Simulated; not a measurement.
# Ba2WNiO6, r2SCAN +U: a self-consistent calculation at fixed positions

Program: an electronic-structure code (development build), plane waves with its own PAW datasets. The cell is strained, with displaced atoms. It was generated, and needn't be a real material.

## Input

Lengths are in Å, energies in eV and positions fractional. Keys for the starting density, mixing and convergence are left out.

```yaml
crystal:
  lattice:
    - [-0.053714, 4.045048, 4.03556]
    - [4.027948, -0.014402, 3.996248]
    - [4.060234, 4.038022, -0.046688]
  atoms:
    - { symbol: Ba, position: [0.243138, 0.254956, 0.244812], spin: 0.0 }
    - { symbol: Ba, position: [0.73374, 0.761826, 0.746717], spin: 0.0 }
    - { symbol: W, position: [0.998887, 0.00897, 0.003168], spin: 1.0 }
    - { symbol: Ni, position: [0.489741, 0.503073, 0.506562], spin: -2.0 }
    - { symbol: O, position: [0.755856, 0.235096, 0.251274], spin: 0.0 }
    - { symbol: O, position: [0.227294, 0.731131, 0.265841], spin: 0.0 }
    - { symbol: O, position: [0.240948, 0.747529, 0.780102], spin: 0.0 }
    - { symbol: O, position: [0.765679, 0.248874, 0.745384], spin: 0.0 }
    - { symbol: O, position: [0.23951, 0.247934, 0.741571], spin: 0.0 }
    - { symbol: O, position: [0.720507, 0.760758, 0.255179], spin: 0.0 }
kpoints:
  mp_grid: { grid: [4, 4, 4], shift: [0.5, 0.5, 0.0] }
magnetization:
  spin_polarized: true
scf:
  occupations: { method: fermi_dirac, width: 0.0103 }
hamiltonian:
  pseudopotentials: { kind: paw }
  xc: r2scan
  hubbard:
    projectors: all-electron-ortho-atomic
    sites: [{ species: Ni, l: d, u_eff: 5.07 }]
basis:
  ecutwfc: 500
```

## Result

- Free energy: -31592.1672 eV per cell, -3159.2167 eV per atom (its zero depends on the PAW datasets)
- Energy extrapolated to zero smearing: -31592.1672 eV per cell
- Valence electrons: 88
- k-points at the start of the run: 32
- Spin: collinear
- Total spin moment of the cell: about -2.0 μB

Electrons near each atom are the smooth valence density's integral over a sphere (radii in Å: Ba 1.40, W 1.40, Ni 1.38, O 0.95). The spheres may overlap, only waves up to 11 Å⁻¹ are summed, and the values aren't ionic charges. The spin moments are the program's own, from other spheres that don't overlap.

| Atom | Electrons | Spin moment, μB |
|---|---|---|
| Ba 1 | 7.41 | 0.00 |
| Ba 2 | 7.40 | 0.00 |
| W 3 | 12.94 | -0.02 |
| Ni 4 | 17.57 | -1.74 |
| O 5 | 5.76 | -0.02 |
| O 6 | 5.74 | -0.03 |
| O 7 | 5.75 | -0.03 |
| O 8 | 5.74 | -0.03 |
| O 9 | 5.76 | -0.02 |
| O 10 | 5.71 | -0.03 |

Eigenvalues of the Hubbard occupation matrices (spin up; spin down):

- Ni 4 3d: 0.10 0.12 0.99 0.99 0.99; 0.99 0.99 1.00 1.00 1.00

Long-wave Fourier components of the smooth valence density, as its integral over the cell times exp(-iG·r), in electrons:

| h k l | d, Å | Re | Im |
|---|---|---|---|
| 1 0 0 | 4.718 | -4.63 | -0.96 |
| 0 0 1 | 4.707 | -5.57 | 0.33 |
| 0 1 0 | 4.658 | -4.99 | -0.22 |
| 1 1 1 | 4.636 | -3.15 | -0.60 |
| 0 1 1 | 4.070 | 24.1 | -0.77 |
| 1 0 1 | 4.049 | 23.9 | -0.19 |
| 1 1 0 | 4.039 | 23.8 | 0.52 |
| 1 0 -1 | 2.898 | 17.5 | 0.38 |
| 1 -1 0 | 2.878 | 17.2 | 4.42 |
| 1 1 2 | 2.863 | 17.4 | 1.43 |
| 0 1 -1 | 2.862 | 17.2 | 0.35 |
| 2 1 1 | 2.857 | 17.6 | -1.66 |
| 1 2 1 | 2.837 | 17.0 | -1.01 |
| 1 -1 -1 | 2.469 | -7.73 | -1.24 |

This state isn't known to be the ground state.
